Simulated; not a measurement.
# Be2F6, PBE: a self-consistent calculation at fixed positions

Program: an electronic-structure code (development build), plane waves with its own PAW datasets. The cell is a known structure type with other elements put in, then strained and with its atoms displaced. It was generated, and needn't be a real material.

## Input

Lengths are in Å, energies in eV and positions fractional. Keys for the starting density, mixing and convergence are left out.

```yaml
crystal:
  lattice:
    - [4.626928, 0.130309, 0.089216]
    - [-2.200613, 3.92424, -0.059748]
    - [0.009377, -2.676172, 3.976615]
  atoms:
    - { symbol: Be, position: [0.003853, 0.992057, 0.988503] }
    - { symbol: Be, position: [0.472027, 0.981239, 0.448835] }
    - { symbol: F, position: [0.899969, 0.49892, 0.713544] }
    - { symbol: F, position: [0.239348, 0.157077, 0.77488] }
    - { symbol: F, position: [0.563757, 0.831241, 0.734625] }
    - { symbol: F, position: [0.110154, 0.563725, 0.294373] }
    - { symbol: F, position: [0.731179, 0.838252, 0.235188] }
    - { symbol: F, position: [0.436887, 0.186915, 0.282939] }
kpoints:
  mp_grid: { grid: [5, 6, 5], shift: [0.0, 0.0, 0.5] }
magnetization:
  spin_polarized: false
scf:
  occupations: { method: fermi_dirac, width: 0.0112 }
  lower_state_search: "off"
hamiltonian:
  pseudopotentials: { kind: paw }
  xc: pbe
basis:
  ecutwfc: 420
```

## Result

- Free energy: -5034.0105 eV per cell, -629.2513 eV per atom (its zero depends on the PAW datasets)
- Energy extrapolated to zero smearing: -5034.0070 eV per cell
- Valence electrons: 46
- k-points at the start of the run: 76
- Spin: not polarised

Electrons near each atom are the smooth valence density's integral over a sphere (radii in Å: Be 1.31, F 0.96). The spheres may overlap, only waves up to 11 Å⁻¹ are summed, and the values aren't ionic charges.

| Atom | Electrons |
|---|---|
| Be 1 | 2.74 |
| Be 2 | 4.16 |
| F 3 | 6.61 |
| F 4 | 6.62 |
| F 5 | 6.53 |
| F 6 | 6.63 |
| F 7 | 6.63 |
| F 8 | 6.67 |

Long-wave Fourier components of the smooth valence density, as its integral over the cell times exp(-iG·r), in electrons:

| h k l | d, Å | Re | Im |
|---|---|---|---|
| 0 0 1 | 3.964 | -3.36 | -0.08 |
| 1 0 0 | 3.912 | -1.93 | -0.47 |
| 0 1 -1 | 3.789 | 1.18 | -0.39 |
| 1 -1 0 | 3.664 | -1.38 | -1.14 |
| 1 0 -1 | 3.326 | 0.16 | -1.32 |
| 1 -1 1 | 3.322 | 4.65 | 1.61 |
| 0 1 0 | 3.295 | 1.17 | 2.08 |
| 1 0 1 | 2.443 | -0.09 | 1.38 |
| 0 1 -2 | 2.394 | -4.07 | -2.37 |
| 1 1 -1 | 2.361 | -15.5 | 0.23 |
| 1 -1 -1 | 2.321 | 3.40 | 0.01 |
| 2 -1 0 | 2.309 | -11.8 | -1.52 |
| 1 -2 1 | 2.248 | -11.7 | -1.82 |
| 1 -1 2 | 2.067 | 2.14 | 0.24 |

This state isn't known to be the ground state.
